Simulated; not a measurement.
# PdH3Eu, PBE: a self-consistent calculation at fixed positions

Program: an electronic-structure code (development build), plane waves with its own PAW datasets. The cell is disordered. It was generated, and needn't be a real material.

## Input

Lengths are in Å, energies in eV and positions fractional. Keys for the starting density, mixing and convergence are left out.

```yaml
crystal:
  lattice:
    - [4.469575, 0.048628, 0.582623]
    - [-0.243247, 3.809656, -0.416574]
    - [-0.166462, 0.567089, 3.552969]
  atoms:
    - { symbol: Pd, position: [0.646106, 0.242519, 0.758311], spin: 1.0 }
    - { symbol: H, position: [0.706366, 0.517918, 0.280039] }
    - { symbol: H, position: [0.643316, 0.799486, 0.423384] }
    - { symbol: H, position: [0.541291, 0.670251, 0.996099] }
    - { symbol: Eu, position: [0.141688, 0.808603, 0.456367], spin: 7.0 }
kpoints:
  mp_grid: { grid: [4, 5, 5], shift: [0.0, 0.5, 0.5] }
magnetization:
  spin_polarized: true
scf:
  occupations: { method: fermi_dirac, width: 0.0138 }
  lower_state_search: "off"
hamiltonian:
  pseudopotentials: { kind: paw }
  xc: pbe
basis:
  ecutwfc: 420
```

## Result

- Free energy: -15786.1730 eV per cell, -3157.2346 eV per atom (its zero depends on the PAW datasets)
- Energy extrapolated to zero smearing: -15786.1720 eV per cell
- Valence electrons: 38
- k-points at the start of the run: 51
- Spin: collinear
- Total spin moment of the cell: about 6.9 μB

Electrons near each atom are the smooth valence density's integral over a sphere (radii in Å: Pd 1.40, H 0.66, Eu 1.40). The spheres may overlap, only waves up to 11 Å⁻¹ are summed, and the values aren't ionic charges. The spin moments are the program's own, from other spheres that don't overlap.

| Atom | Electrons | Spin moment, μB |
|---|---|---|
| Pd 1 | 17.23 | -0.04 |
| H 2 | 0.59 | 0.00 |
| H 3 | 0.63 | -0.01 |
| H 4 | 0.59 | -0.01 |
| Eu 5 | 14.85 | 6.42 |

Long-wave Fourier components of the smooth valence density, as its integral over the cell times exp(-iG·r), in electrons:

| h k l | d, Å | Re | Im |
|---|---|---|---|
| 1 0 0 | 4.481 | -2.49 | 3.45 |
| 0 1 0 | 3.825 | 3.97 | -1.31 |
| 0 0 1 | 3.583 | -10.2 | 9.13 |
| 1 -1 0 | 3.017 | -13.5 | -14.6 |
| 1 0 1 | 2.925 | -16.6 | -1.13 |
| 1 1 0 | 2.813 | 16.8 | 8.49 |
| 0 1 1 | 2.694 | 9.75 | -8.39 |
| 1 0 -1 | 2.687 | 3.59 | 14.1 |
| 0 1 -1 | 2.543 | -15.6 | -8.07 |
| 1 1 1 | 2.325 | -11.6 | 2.98 |
| 1 -1 1 | 2.323 | 6.38 | -0.58 |
| 1 -1 -1 | 2.293 | 0.12 | 12.6 |
| 2 0 0 | 2.240 | -3.85 | -16.1 |
| 1 1 -1 | 2.115 | -0.15 | -6.46 |

This state isn't known to be the ground state.
